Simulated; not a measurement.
# TiOs, a composed functional: a self-consistent calculation at fixed positions

Program: an electronic-structure code (development build), plane waves with its own PAW datasets. The cell is strained, with displaced atoms. It was generated, and needn't be a real material.

## Input

Lengths are in Å, energies in eV and positions fractional. Keys for the starting density, mixing and convergence are left out.

```yaml
crystal:
  lattice:
    - [3.064174, 0.03902, -0.012134]
    - [0.03902, 3.051482, -0.046491]
    - [-0.012134, -0.046491, 2.998914]
  atoms:
    - { symbol: Ti, position: [0.555945, 0.488255, 0.48962], spin: 1.0 }
    - { symbol: Os, position: [0.014988, 0.984286, 0.004259], spin: 2.0 }
kpoints:
  mp_grid: { grid: [4, 4, 4], shift: [0, 0, 0] }
magnetization:
  spin_polarized: true
scf:
  occupations: { method: gaussian, width: 0.0894 }
hamiltonian:
  pseudopotentials: { kind: paw }
  xc:
    exchange: pbe
    correlation: pbe
    exx: { coeff: 0.392, omega: 0.228 }
basis:
  ecutwfc: 420
```

## Result

The hybrid ran on the mesh above. Its free energy and density were then corrected to a 6×6×6 mesh, by adding the change that a PBE run showed between the two meshes.

- Free energy: -13887.3986 eV per cell, -6943.6993 eV per atom (its zero depends on the PAW datasets)
- Valence electrons: 28
- k-points at the start of the run: 36
- Spin: collinear, with every site's spin moment under 0.01 μB

Electrons near each atom are the smooth valence density's integral over a sphere (radii in Å: Ti 1.40, Os 1.40). The spheres may overlap, only waves up to 11 Å⁻¹ are summed, and the values aren't ionic charges.

| Atom | Electrons |
|---|---|
| Ti 1 | 11.41 |
| Os 2 | 15.17 |

Long-wave Fourier components of the smooth valence density, as its integral over the cell times exp(-iG·r), in electrons:

| h k l | d, Å | Re | Im |
|---|---|---|---|
| 1 0 0 | 3.063 | 2.36 | 1.69 |
| 0 1 0 | 3.050 | 1.94 | 0.38 |
| 0 0 1 | 2.998 | 1.88 | -0.72 |
| 1 1 0 | 2.189 | 11.0 | -1.41 |
| 0 1 -1 | 2.171 | 11.0 | 0.77 |
| 1 0 -1 | 2.151 | 10.4 | -2.46 |
| 1 0 1 | 2.135 | 10.5 | -2.12 |
| 1 -1 0 | 2.134 | 10.2 | -3.18 |
| 0 1 1 | 2.106 | 10.4 | 1.09 |
| 1 1 -1 | 1.791 | 0.19 | 1.48 |
| 1 -1 1 | 1.752 | 0.06 | 0.55 |
| 1 1 1 | 1.745 | -0.03 | 0.72 |
| 1 -1 -1 | 1.726 | 0.25 | 1.17 |
| 2 0 0 | 1.532 | 4.92 | -2.47 |

This state isn't known to be the ground state.
